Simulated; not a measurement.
# SrMg2As2, a composed functional: a self-consistent calculation at fixed positions

Program: an electronic-structure code (development build), plane waves with its own PAW datasets. The cell is a known structure type with other elements put in, at an estimated volume. It was generated, and needn't be a real material.

## Input

Lengths are in Å, energies in eV and positions fractional. Keys for the starting density, mixing and convergence are left out.

```yaml
crystal:
  lattice:
    - [2.205626, 3.820257, 0.0]
    - [-2.205626, 3.820257, 0.0]
    - [0.0, 0.0, 7.247058]
  atoms:
    - { symbol: Sr, position: [0.0, 0.0, 0.0] }
    - { symbol: Mg, position: [0.3333, 0.3334, 0.6342] }
    - { symbol: Mg, position: [0.6667, 0.6666, 0.3658] }
    - { symbol: As, position: [0.3333, 0.3334, 0.2507] }
    - { symbol: As, position: [0.6667, 0.6666, 0.7493] }
kpoints:
  mp_grid: { grid: [5, 5, 3], shift: [0.0, 0.0, 0.5] }
magnetization:
  spin_polarized: false
scf:
  occupations: { method: gaussian, width: 0.058 }
  lower_state_search: "off"
hamiltonian:
  pseudopotentials: { kind: paw }
  xc:
    exchange: { pbe: { weight: 1.0, kappa: 0.788, mu: 0.1457 } }
    correlation: { pbe: { weight: 1.0, beta: 0.0521 } }
basis:
  ecutwfc: 420
```

## Result

- Free energy: -16983.3926 eV per cell, -3396.6785 eV per atom (its zero depends on the PAW datasets)
- Energy extrapolated to zero smearing: -16983.3926 eV per cell
- Valence electrons: 60
- k-points at the start of the run: 24
- Spin: not polarised

Electrons near each atom are the smooth valence density's integral over a sphere (radii in Å: Sr 1.40, Mg 1.40, As 1.40). The spheres may overlap, only waves up to 11 Å⁻¹ are summed, and the values aren't ionic charges.

| Atom | Electrons |
|---|---|
| Sr 1 | 8.08 |
| Mg 2 | 8.97 |
| Mg 3 | 8.97 |
| As 4 | 14.19 |
| As 5 | 14.19 |

Long-wave Fourier components of the smooth valence density, as its integral over the cell times exp(-iG·r), in electrons:

| h k l | d, Å | Re | Im |
|---|---|---|---|
| 0 0 1 | 7.247 | -3.90 | 0.00 |
| 1 0 0 | 3.820 | -13.5 | 0.00 |
| 1 1 0 | 3.820 | -13.5 | 0.00 |
| 0 1 0 | 3.820 | -13.6 | 0.00 |
| 0 0 2 | 3.623 | -18.8 | 0.00 |
| 1 0 1 | 3.380 | 0.95 | 0.00 |
| 1 0 -1 | 3.380 | 19.6 | 0.00 |
| 1 1 1 | 3.380 | 19.6 | 0.00 |
| 1 1 -1 | 3.380 | 0.95 | 0.00 |
| 0 1 1 | 3.380 | 0.96 | 0.00 |
| 0 1 -1 | 3.380 | 19.6 | 0.00 |
| 1 0 2 | 2.629 | 2.49 | 0.00 |
| 1 0 -2 | 2.629 | 25.1 | 0.00 |
| 1 1 2 | 2.629 | 25.1 | 0.00 |

This state isn't known to be the ground state.
